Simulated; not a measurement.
# Mn2Cr2Ge2, PBE: a self-consistent calculation at fixed positions

Program: an electronic-structure code (development build), plane waves with its own PAW datasets. The cell is a known structure type with other elements put in, at an estimated volume. It was generated, and needn't be a real material.

## Input

Lengths are in Å, energies in eV and positions fractional. Keys for the starting density, mixing and convergence are left out.

```yaml
crystal:
  lattice:
    - [3.985394, 0.0, 0.0]
    - [0.0, 3.985394, 0.0]
    - [0.0, 0.0, 6.633752]
  atoms:
    - { symbol: Mn, position: [0.75, 0.25, 0.5] }
    - { symbol: Mn, position: [0.25, 0.75, 0.5] }
    - { symbol: Cr, position: [0.25, 0.25, 0.1702] }
    - { symbol: Cr, position: [0.75, 0.75, 0.8298] }
    - { symbol: Ge, position: [0.25, 0.25, 0.7145] }
    - { symbol: Ge, position: [0.75, 0.75, 0.2855] }
kpoints:
  mp_grid: { grid: [5, 5, 3], shift: [0.5, 0.5, 0.0] }
magnetization:
  spin_polarized: false
scf:
  occupations: { method: methfessel_paxton, width: 0.0421 }
  lower_state_search: "off"
hamiltonian:
  pseudopotentials: { kind: paw }
  xc: pbe
basis:
  ecutwfc: 420
```

## Result

- Free energy: -23138.2031 eV per cell, -3856.3672 eV per atom (its zero depends on the PAW datasets)
- Energy extrapolated to zero smearing: -23138.2018 eV per cell
- Valence electrons: 86
- k-points at the start of the run: 12
- Spin: not polarised

Electrons near each atom are the smooth valence density's integral over a sphere (radii in Å: Mn 1.40, Cr 1.40, Ge 1.40). The spheres may overlap, only waves up to 11 Å⁻¹ are summed, and the values aren't ionic charges.

| Atom | Electrons |
|---|---|
| Mn 1 | 14.62 |
| Mn 2 | 14.62 |
| Cr 3 | 12.75 |
| Cr 4 | 12.75 |
| Ge 5 | 13.10 |
| Ge 6 | 13.10 |

Long-wave Fourier components of the smooth valence density, as its integral over the cell times exp(-iG·r), in electrons:

| h k l | d, Å | Re | Im |
|---|---|---|---|
| 0 0 1 | 6.634 | -21.1 | 0.00 |
| 0 1 1 | 3.416 | 2.49 | 0.00 |
| 0 1 -1 | 3.416 | -2.49 | 0.00 |
| 1 0 1 | 3.416 | 2.49 | 0.00 |
| 1 0 -1 | 3.416 | -2.49 | 0.00 |
| 0 0 2 | 3.317 | -7.05 | 0.00 |
| 1 1 0 | 2.818 | -16.4 | 0.00 |
| 1 -1 0 | 2.818 | 16.4 | 0.00 |
| 1 1 1 | 2.594 | -22.8 | 0.00 |
| 1 1 -1 | 2.594 | -22.8 | 0.00 |
| 1 -1 1 | 2.594 | 22.8 | 0.00 |
| 1 -1 -1 | 2.594 | 22.8 | 0.00 |
| 0 1 2 | 2.549 | -21.4 | 0.00 |
| 0 1 -2 | 2.549 | 21.4 | 0.00 |

This state isn't known to be the ground state.
